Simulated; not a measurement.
# Pd2Eu2Tl4, PBE: a self-consistent calculation at fixed positions

Program: an electronic-structure code (development build), plane waves with its own PAW datasets. The cell is strained, with displaced atoms. It was generated, and needn't be a real material.

## Input

Lengths are in Å, energies in eV and positions fractional. Keys for the starting density, mixing and convergence are left out.

```yaml
crystal:
  lattice:
    - [4.58662, 0.00428, -0.000569]
    - [2.288147, -5.534189, -0.019424]
    - [0.001035, -0.028837, -8.282133]
  atoms:
    - { symbol: Pd, position: [0.272906, 0.432633, 0.766873] }
    - { symbol: Pd, position: [0.705147, 0.619357, 0.259124] }
    - { symbol: Eu, position: [0.55379, 0.884103, 0.760537] }
    - { symbol: Eu, position: [0.4542, 0.109924, 0.267527] }
    - { symbol: Tl, position: [0.142977, 0.719099, 0.457016] }
    - { symbol: Tl, position: [0.839533, 0.28197, 0.96477] }
    - { symbol: Tl, position: [0.850119, 0.302916, 0.571123] }
    - { symbol: Tl, position: [0.127957, 0.720113, 0.031254] }
kpoints:
  mp_grid: { grid: [4, 3, 2], shift: [0.5, 0.0, 0.0] }
magnetization:
  spin_polarized: false
scf:
  occupations: { method: fermi_dirac }
  lower_state_search: "off"
hamiltonian:
  pseudopotentials: { kind: paw }
  xc: pbe
basis:
  ecutwfc: 420
```

## Result

- Free energy: -77245.0070 eV per cell, -9655.6259 eV per atom (its zero depends on the PAW datasets)
- Energy extrapolated to zero smearing: -77244.0657 eV per cell
- Valence electrons: 122
- k-points at the start of the run: 12
- Spin: not polarised

Electrons near each atom are the smooth valence density's integral over a sphere (radii in Å: Pd 1.40, Eu 1.40, Tl 1.40). The spheres may overlap, only waves up to 11 Å⁻¹ are summed, and the values aren't ionic charges.

| Atom | Electrons |
|---|---|
| Pd 1 | 17.26 |
| Pd 2 | 17.22 |
| Eu 3 | 14.68 |
| Eu 4 | 14.71 |
| Tl 5 | 11.32 |
| Tl 6 | 11.32 |
| Tl 7 | 11.31 |
| Tl 8 | 11.35 |

Long-wave Fourier components of the smooth valence density, as its integral over the cell times exp(-iG·r), in electrons:

| h k l | d, Å | Re | Im |
|---|---|---|---|
| 0 0 1 | 8.282 | 1.22 | 2.24 |
| 0 1 0 | 5.536 | -14.5 | 5.10 |
| 0 1 1 | 4.617 | 9.82 | -4.46 |
| 0 1 -1 | 4.588 | -10.3 | 3.25 |
| 1 0 0 | 4.240 | -6.83 | 1.58 |
| 1 1 0 | 4.235 | -9.76 | 1.76 |
| 0 0 2 | 4.141 | -21.7 | 6.88 |
| 1 0 -1 | 3.778 | -10.8 | -2.92 |
| 1 1 1 | 3.775 | -7.40 | 5.76 |
| 1 0 1 | 3.771 | 13.0 | 2.24 |
| 1 1 -1 | 3.766 | 10.4 | -0.92 |
| 0 1 2 | 3.327 | -3.57 | -1.43 |
| 0 1 -2 | 3.305 | 2.03 | -2.24 |
| 1 0 -2 | 2.966 | 32.5 | 4.34 |

This state isn't known to be the ground state.
